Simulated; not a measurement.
# ScCo4Al7, r2SCAN: a self-consistent calculation at fixed positions

Program: an electronic-structure code (development build), plane waves with its own PAW datasets. The cell is a crystal's, with a point defect. It was generated, and needn't be a real material.

## Input

Lengths are in Å, energies in eV and positions fractional. Keys for the starting density, mixing and convergence are left out.

```yaml
crystal:
  lattice:
    - [0.122407, -0.141979, 5.061269]
    - [4.303951, -4.528798, 2.759709]
    - [4.160286, 4.50754, -2.547593]
  atoms:
    - { symbol: Sc, position: [0.005786, 0.988648, 0.994373] }
    - { symbol: Co, position: [0.511462, 0.991332, 0.499455] }
    - { symbol: Co, position: [0.503199, 0.506907, 0.003787] }
    - { symbol: Co, position: [0.993209, 0.007697, 0.520885] }
    - { symbol: Co, position: [0.019806, 0.482971, 0.997679] }
    - { symbol: Al, position: [0.500547, 0.792126, 0.782573] }
    - { symbol: Al, position: [0.286473, 0.23068, 0.77889] }
    - { symbol: Al, position: [0.474219, 0.205479, 0.195515] }
    - { symbol: Al, position: [0.725458, 0.775031, 0.212167] }
    - { symbol: Al, position: [0.971802, 0.341218, 0.322966] }
    - { symbol: Al, position: [0.368465, 0.639024, 0.350149] }
    - { symbol: Al, position: [0.000392, 0.665933, 0.661071] }
kpoints:
  mp_grid: { grid: [4, 3, 3], shift: [0.0, 0.0, 0.0] }
magnetization:
  spin_polarized: false
scf:
  occupations: { method: tetrahedron }
  lower_state_search: "off"
hamiltonian:
  pseudopotentials: { kind: paw }
  xc: r2scan
basis:
  ecutwfc: 500
```

## Result

- Free energy: -26451.3857 eV per cell, -2204.2821 eV per atom (its zero depends on the PAW datasets)
- Valence electrons: 100
- k-points at the start of the run: 19
- Spin: not polarised

Electrons near each atom are the smooth valence density's integral over a sphere (radii in Å: Sc 1.40, Co 1.39, Al 1.40). The spheres may overlap, only waves up to 11 Å⁻¹ are summed, and the values aren't ionic charges.

| Atom | Electrons |
|---|---|
| Sc 1 | 9.41 |
| Co 2 | 16.83 |
| Co 3 | 16.85 |
| Co 4 | 16.71 |
| Co 5 | 16.93 |
| Al 6 | 2.32 |
| Al 7 | 2.37 |
| Al 8 | 2.32 |
| Al 9 | 2.42 |
| Al 10 | 2.17 |
| Al 11 | 2.09 |
| Al 12 | 2.23 |

Long-wave Fourier components of the smooth valence density, as its integral over the cell times exp(-iG·r), in electrons:

| h k l | d, Å | Re | Im |
|---|---|---|---|
| 0 1 0 | 6.134 | 7.61 | 1.35 |
| 0 0 1 | 6.117 | 8.26 | 0.58 |
| 1 1 -1 | 4.499 | 7.11 | -1.08 |
| 0 1 -1 | 4.442 | -48.0 | -4.38 |
| 1 1 0 | 4.433 | 4.43 | -0.31 |
| 1 0 0 | 4.290 | 6.50 | -1.07 |
| 1 0 -1 | 4.246 | 4.71 | -6.34 |
| 0 1 1 | 4.228 | -49.4 | 1.73 |
| 1 2 -1 | 3.220 | 6.59 | 1.32 |
| 1 2 0 | 3.153 | 6.37 | 2.59 |
| 1 1 -2 | 3.141 | 6.05 | 3.22 |
| 1 1 1 | 3.074 | 6.03 | 0.67 |
| 0 2 0 | 3.067 | 54.3 | 2.36 |
| 1 0 1 | 3.062 | 6.36 | -0.27 |

This state isn't known to be the ground state.
